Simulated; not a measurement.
# In2Sb4S8Br2, a composed functional: a self-consistent calculation at fixed positions

Program: an electronic-structure code (development build), plane waves with its own PAW datasets. The cell is disordered. It was generated, and needn't be a real material.

## Input

Lengths are in Å, energies in eV and positions fractional. Keys for the starting density, mixing and convergence are left out.

```yaml
crystal:
  lattice:
    - [9.562628, -1.437488, -0.066594]
    - [1.208253, 6.700148, 3.548734]
    - [-0.70327, -0.479854, 6.050159]
  atoms:
    - { symbol: In, position: [0.459472, 0.059231, 0.471069] }
    - { symbol: In, position: [0.649173, 0.405755, 0.298235] }
    - { symbol: Sb, position: [0.151449, 0.249354, 0.329628] }
    - { symbol: Sb, position: [0.451647, 0.644815, 0.8218] }
    - { symbol: Sb, position: [0.278239, 0.307943, 0.811652] }
    - { symbol: Sb, position: [0.591911, 0.109407, 0.984593] }
    - { symbol: S, position: [0.796408, 0.745426, 0.30247] }
    - { symbol: S, position: [0.464453, 0.747772, 0.251918] }
    - { symbol: S, position: [0.878586, 0.115274, 0.217484] }
    - { symbol: S, position: [0.844665, 0.170295, 0.72444] }
    - { symbol: S, position: [0.091581, 0.008311, 0.96846] }
    - { symbol: S, position: [0.716865, 0.479978, 0.74738] }
    - { symbol: S, position: [0.788404, 0.832576, 0.700752] }
    - { symbol: S, position: [0.911201, 0.527039, 0.083649] }
    - { symbol: Br, position: [0.144973, 0.648243, 0.312012] }
    - { symbol: Br, position: [0.075172, 0.846164, 0.616911] }
kpoints:
  mp_grid: { grid: [2, 3, 3], shift: [0.0, 0.5, 0.0] }
magnetization:
  spin_polarized: false
scf:
  occupations: { method: gaussian, width: 0.1393 }
  lower_state_search: "off"
hamiltonian:
  pseudopotentials: { kind: paw }
  xc:
    exchange: { pbe: { weight: 1.0, kappa: 0.928, mu: 0.28 } }
    correlation: { pbe: { weight: 1.0, beta: 0.0384 } }
total_charge: 1
basis:
  ecutwfc: 420
```

## Result

- Free energy: -50541.6368 eV per cell, -3158.8523 eV per atom (its zero depends on the PAW datasets)
- Energy extrapolated to zero smearing: -50541.5684 eV per cell
- Valence electrons: 147
- k-points at the start of the run: 10
- Spin: not polarised

Electrons near each atom are the smooth valence density's integral over a sphere (radii in Å: In 1.40, Sb 1.40, S 1.32, Br 1.40). The spheres may overlap, only waves up to 11 Å⁻¹ are summed, and the values aren't ionic charges.

| Atom | Electrons |
|---|---|
| In 1 | 11.28 |
| In 2 | 11.25 |
| Sb 3 | 12.78 |
| Sb 4 | 12.80 |
| Sb 5 | 12.86 |
| Sb 6 | 12.78 |
| S 7 | 4.90 |
| S 8 | 5.01 |
| S 9 | 4.95 |
| S 10 | 4.95 |
| S 11 | 4.92 |
| S 12 | 5.02 |
| S 13 | 4.90 |
| S 14 | 4.93 |
| Br 15 | 5.91 |
| Br 16 | 5.92 |

Long-wave Fourier components of the smooth valence density, as its integral over the cell times exp(-iG·r), in electrons:

| h k l | d, Å | Re | Im |
|---|---|---|---|
| 1 0 0 | 9.590 | -15.9 | 0.12 |
| 0 1 0 | 7.113 | 2.06 | -17.7 |
| 1 1 0 | 5.910 | -5.12 | -0.05 |
| 0 0 1 | 5.628 | 2.51 | -1.96 |
| 0 1 1 | 5.542 | -9.51 | -2.29 |
| 1 -1 0 | 5.535 | 8.50 | 0.43 |
| 1 0 -1 | 5.146 | -11.5 | 15.5 |
| 1 -1 -1 | 4.954 | 5.78 | -2.97 |
| 2 0 0 | 4.795 | 1.82 | -11.8 |
| 1 1 1 | 4.657 | -1.40 | 10.8 |
| 1 0 1 | 4.606 | 0.52 | -4.52 |
| 2 1 0 | 4.108 | -0.88 | 15.7 |
| 2 0 -1 | 3.902 | 22.1 | 3.08 |
| 2 -1 0 | 3.856 | 29.2 | -16.4 |

This state isn't known to be the ground state.
